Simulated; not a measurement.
# GaAs, HSE06: a self-consistent calculation at fixed positions

Program: an electronic-structure code (development build), plane waves with its own PAW datasets. The cell is a known structure type with other elements put in, at an estimated volume. It was generated, and needn't be a real material.

## Input

Lengths are in Å, energies in eV and positions fractional. Keys for the starting density, mixing and convergence are left out.

```yaml
crystal:
  lattice:
    - [0.0, 2.897449, 2.897449]
    - [2.897449, 0.0, 2.897449]
    - [2.897449, 2.897449, 0.0]
  atoms:
    - { symbol: Ga, position: [0.0, 0.0, 0.0] }
    - { symbol: As, position: [0.25, 0.25, 0.25] }
kpoints:
  mp_grid: { grid: [3, 3, 3], shift: [0, 0, 0] }
magnetization:
  spin_polarized: false
scf:
  occupations: { method: cold, width: 0.0656 }
hamiltonian:
  pseudopotentials: { kind: paw }
  xc: hse06
basis:
  ecutwfc: 420
```

## Result

The hybrid ran on the mesh above. Its free energy and density were then corrected to a 5×5×5 mesh, by adding the change that a PBE run showed between the two meshes.

- Free energy: -8641.5572 eV per cell, -4320.7786 eV per atom (its zero depends on the PAW datasets)
- Valence electrons: 28
- k-points at the start of the run: 4
- Spin: not polarised

Electrons near each atom are the smooth valence density's integral over a sphere (radii in Å: Ga 1.40, As 1.40). The spheres may overlap, only waves up to 11 Å⁻¹ are summed, and the values aren't ionic charges.

| Atom | Electrons |
|---|---|
| Ga 1 | 11.96 |
| As 2 | 14.13 |

Long-wave Fourier components of the smooth valence density, as its integral over the cell times exp(-iG·r), in electrons:

| h k l | d, Å | Re | Im |
|---|---|---|---|
| 0 0 1 | 3.346 | 9.56 | -10.8 |
| 0 1 0 | 3.346 | 9.56 | -10.8 |
| 1 0 0 | 3.346 | 9.56 | -10.8 |
| 1 1 1 | 3.346 | 9.56 | 10.8 |
| 0 1 1 | 2.897 | -0.95 | 0.00 |
| 1 0 1 | 2.897 | -0.95 | 0.00 |
| 1 1 0 | 2.897 | -0.95 | 0.00 |
| 0 1 -1 | 2.049 | 14.4 | 0.00 |
| 1 0 -1 | 2.049 | 14.4 | 0.00 |
| 1 1 2 | 2.049 | 14.4 | 0.00 |
| 1 -1 0 | 2.049 | 14.4 | 0.00 |
| 1 2 1 | 2.049 | 14.4 | 0.00 |
| 2 1 1 | 2.049 | 14.4 | 0.00 |
| 1 1 -1 | 1.747 | 6.18 | -6.09 |

This state isn't known to be the ground state.
